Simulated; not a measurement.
# Na2Mo4In2Rb4, PBEsol: a self-consistent calculation at fixed positions

Program: an electronic-structure code (development build), plane waves with its own PAW datasets. The cell is a known structure type with other elements put in, at an estimated volume. It was generated, and needn't be a real material.

## Input

Lengths are in Å, energies in eV and positions fractional. Keys for the starting density, mixing and convergence are left out.

```yaml
crystal:
  lattice:
    - [0.0, 0.0, 6.909923]
    - [6.897699, 0.0, 0.0]
    - [3.448849, 7.787149, -3.454962]
  atoms:
    - { symbol: Na, position: [0.25, 0.0, 0.0] }
    - { symbol: Na, position: [0.75, 0.0, 0.0] }
    - { symbol: Mo, position: [0.60102, 0.61508, 0.20204] }
    - { symbol: Mo, position: [0.39898, 0.38492, 0.79796] }
    - { symbol: Mo, position: [0.89898, 0.81712, 0.79796] }
    - { symbol: Mo, position: [0.10102, 0.18288, 0.20204] }
    - { symbol: In, position: [0.75, 0.5, 0.0] }
    - { symbol: In, position: [0.25, 0.5, 0.0] }
    - { symbol: Rb, position: [0.8239, 0.41513, 0.6478] }
    - { symbol: Rb, position: [0.1761, 0.58487, 0.3522] }
    - { symbol: Rb, position: [0.6761, 0.06293, 0.3522] }
    - { symbol: Rb, position: [0.3239, 0.93707, 0.6478] }
kpoints:
  mp_grid: { grid: [3, 3, 3], shift: [0.0, 0.0, 0.0] }
magnetization:
  spin_polarized: false
scf:
  occupations: { method: fermi_dirac }
  lower_state_search: "off"
hamiltonian:
  pseudopotentials: { kind: paw }
  xc: pbesol
basis:
  ecutwfc: 420
```

## Result

- Free energy: -46438.8912 eV per cell, -3869.9076 eV per atom (its zero depends on the PAW datasets)
- Energy extrapolated to zero smearing: -46438.2594 eV per cell
- Valence electrons: 136
- k-points at the start of the run: 8
- Spin: not polarised

Electrons near each atom are the smooth valence density's integral over a sphere (radii in Å: Na 1.40, Mo 1.40, In 1.40, Rb 1.40). The spheres may overlap, only waves up to 11 Å⁻¹ are summed, and the values aren't ionic charges.

| Atom | Electrons |
|---|---|
| Na 1 | 8.42 |
| Na 2 | 8.42 |
| Mo 3 | 12.37 |
| Mo 4 | 12.37 |
| Mo 5 | 12.37 |
| Mo 6 | 12.37 |
| In 7 | 11.66 |
| In 8 | 11.66 |
| Rb 9 | 7.49 |
| Rb 10 | 7.49 |
| Rb 11 | 7.49 |
| Rb 12 | 7.49 |

Long-wave Fourier components of the smooth valence density, as its integral over the cell times exp(-iG·r), in electrons:

| h k l | d, Å | Re | Im |
|---|---|---|---|
| 0 0 1 | 7.787 | 37.2 | 0.00 |
| 0 1 0 | 6.307 | -13.6 | 0.00 |
| 0 1 1 | 6.307 | -13.6 | 0.00 |
| 0 1 2 | 4.148 | -2.83 | 0.00 |
| 0 1 -1 | 4.148 | -2.83 | 0.00 |
| 1 1 1 | 4.136 | -19.0 | 0.00 |
| 1 1 -1 | 4.136 | 19.0 | 0.00 |
| 1 -1 0 | 4.136 | 19.0 | 0.00 |
| 1 -1 -2 | 4.136 | -19.0 | 0.00 |
| 0 0 2 | 3.894 | -4.80 | 0.00 |
| 2 0 -1 | 3.455 | 23.5 | 0.00 |
| 0 2 1 | 3.449 | -20.0 | 0.00 |
| 2 0 0 | 3.158 | -30.2 | 0.00 |
| 2 0 -2 | 3.158 | -30.2 | 0.00 |

This state isn't known to be the ground state.
